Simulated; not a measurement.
# InNa3F8, a composed functional: a self-consistent calculation at fixed positions

Program: an electronic-structure code (development build), plane waves with its own PAW datasets. The cell is a known structure type with other elements put in, then strained and with its atoms displaced. It was generated, and needn't be a real material.

## Input

Lengths are in Å, energies in eV and positions fractional. Keys for the starting density, mixing and convergence are left out.

```yaml
crystal:
  lattice:
    - [-0.001503, 5.548873, 0.010635]
    - [5.628166, -0.001503, -0.013964]
    - [2.827275, 2.763066, -5.484899]
  atoms:
    - { symbol: In, position: [0.002411, 0.003378, 1.3e-05] }
    - { symbol: Na, position: [0.738392, 0.210463, 0.497879] }
    - { symbol: Na, position: [0.21847, 0.739174, 0.477198] }
    - { symbol: F, position: [0.337811, 0.373803, 0.775193] }
    - { symbol: F, position: [0.362062, 0.879967, 0.771598] }
    - { symbol: F, position: [0.87641, 0.886912, 0.793006] }
    - { symbol: F, position: [0.896053, 0.325472, 0.798282] }
    - { symbol: F, position: [0.672047, 0.138662, 0.179285] }
    - { symbol: F, position: [0.651275, 0.612558, 0.247937] }
    - { symbol: F, position: [0.177082, 0.635854, 0.188404] }
    - { symbol: F, position: [0.12416, 0.157884, 0.23054] }
    - { symbol: Na, position: [0.448165, 0.530171, 0.017743] }
kpoints:
  mp_grid: { grid: [4, 4, 4], shift: [0.0, 0.5, 0.0] }
magnetization:
  spin_polarized: false
scf:
  occupations: { method: cold, width: 0.1703 }
  lower_state_search: "off"
hamiltonian:
  pseudopotentials: { kind: paw }
  xc: { exchange: slater, correlation: none }
basis:
  ecutwfc: 420
```

## Result

- Free energy: -15871.2130 eV per cell, -1322.6011 eV per atom (its zero depends on the PAW datasets)
- Energy extrapolated to zero smearing: -15871.2320 eV per cell
- Valence electrons: 96
- k-points at the start of the run: 32
- Spin: not polarised

Electrons near each atom are the smooth valence density's integral over a sphere (radii in Å: In 1.40, Na 1.40, F 0.96). The spheres may overlap, only waves up to 11 Å⁻¹ are summed, and the values aren't ionic charges.

| Atom | Electrons |
|---|---|
| In 1 | 11.46 |
| Na 2 | 8.31 |
| Na 3 | 8.24 |
| F 4 | 6.52 |
| F 5 | 6.55 |
| F 6 | 6.57 |
| F 7 | 6.57 |
| F 8 | 6.55 |
| F 9 | 6.52 |
| F 10 | 6.61 |
| F 11 | 6.56 |
| Na 12 | 9.07 |

Long-wave Fourier components of the smooth valence density, as its integral over the cell times exp(-iG·r), in electrons:

| h k l | d, Å | Re | Im |
|---|---|---|---|
| 0 0 1 | 5.483 | 14.4 | -1.68 |
| 0 1 1 | 5.017 | 3.57 | 4.17 |
| 0 1 0 | 4.997 | 4.43 | -1.49 |
| 1 0 0 | 4.959 | 6.43 | -3.93 |
| 1 0 1 | 4.944 | 5.17 | -0.52 |
| 1 -1 0 | 3.952 | 1.40 | 10.3 |
| 1 1 1 | 3.950 | 2.88 | -3.85 |
| 1 -1 -1 | 3.216 | 24.4 | 5.28 |
| 1 1 2 | 3.206 | 31.6 | 6.57 |
| 1 1 0 | 3.204 | 30.7 | 3.80 |
| 1 -1 1 | 3.197 | 22.8 | 5.10 |
| 0 1 2 | 3.073 | 0.55 | 3.71 |
| 0 1 -1 | 3.059 | -0.82 | -4.29 |
| 1 0 -1 | 3.058 | 0.90 | -3.38 |

This state isn't known to be the ground state.
